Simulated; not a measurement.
# W3Al6, PBE: a self-consistent calculation at fixed positions

Program: an electronic-structure code (development build), plane waves with its own PAW datasets. The cell is a slab in vacuum. It was generated, and needn't be a real material.

## Input

Lengths are in Å, energies in eV and positions fractional. Keys for the starting density, mixing and convergence are left out.

```yaml
crystal:
  lattice:
    - [6.523226, 0.0, 0.0]
    - [0.019128, -4.665866, 0.0]
    - [0.0, 0.0, 20.56422611]
  atoms:
    - { symbol: W, position: [0.181587, 0.341505, 0.45188293] }
    - { symbol: W, position: [0.828705, 0.153984, 0.5536808] }
    - { symbol: W, position: [0.491636, 0.874364, 0.45139708] }
    - { symbol: Al, position: [0.19728, 0.833198, 0.51509011] }
    - { symbol: Al, position: [0.813727, 0.676675, 0.48727147] }
    - { symbol: Al, position: [0.525356, 0.435253, 0.5253777] }
    - { symbol: Al, position: [0.161958, 0.350527, 0.58666084] }
    - { symbol: Al, position: [0.830407, 0.121814, 0.41333916] }
    - { symbol: Al, position: [0.485602, 0.883153, 0.58289694] }
kpoints:
  mp_grid: { grid: [3, 4, 1], shift: [0.0, 0.0, 0.0] }
magnetization:
  spin_polarized: false
scf:
  occupations: { method: fermi_dirac, width: 0.0441 }
  lower_state_search: "off"
hamiltonian:
  pseudopotentials: { kind: paw }
  xc: pbe
efield:
  axis: 3
  dipole_correction: true
basis:
  ecutwfc: 420
```

## Result

- Free energy: -34367.6835 eV per cell, -3818.6315 eV per atom (its zero depends on the PAW datasets)
- Energy extrapolated to zero smearing: -34367.6567 eV per cell
- Valence electrons: 60
- k-points at the start of the run: 7
- Spin: not polarised

Electrons near each atom are the smooth valence density's integral over a sphere (radii in Å: W 1.40, Al 1.40). The spheres may overlap, only waves up to 11 Å⁻¹ are summed, and the values aren't ionic charges.

| Atom | Electrons |
|---|---|
| W 1 | 12.25 |
| W 2 | 12.43 |
| W 3 | 12.54 |
| Al 4 | 2.71 |
| Al 5 | 2.61 |
| Al 6 | 2.71 |
| Al 7 | 2.15 |
| Al 8 | 2.08 |
| Al 9 | 2.28 |

Long-wave Fourier components of the smooth valence density, as its integral over the cell times exp(-iG·r), in electrons:

| h k l | d, Å | Re | Im |
|---|---|---|---|
| 0 0 1 | 20.564 | -55.4 | -1.74 |
| 0 0 2 | 10.282 | 43.3 | 3.64 |
| 0 0 3 | 6.855 | -27.7 | -5.61 |
| 1 0 0 | 6.523 | -1.85 | -0.75 |
| 1 0 1 | 6.218 | -2.83 | 3.47 |
| 1 0 -1 | 6.218 | 6.50 | -1.86 |
| 1 0 2 | 5.508 | 7.22 | -6.03 |
| 1 0 -2 | 5.508 | -10.7 | 4.11 |
| 0 0 4 | 5.141 | 12.5 | 7.24 |
| 1 0 3 | 4.725 | -10.8 | 8.09 |
| 1 0 -3 | 4.725 | 14.0 | -5.80 |
| 0 1 0 | 4.666 | 7.67 | -9.11 |
| 0 1 1 | 4.550 | -4.88 | 9.16 |
| 0 1 -1 | 4.550 | -9.13 | 7.43 |

This state isn't known to be the ground state.
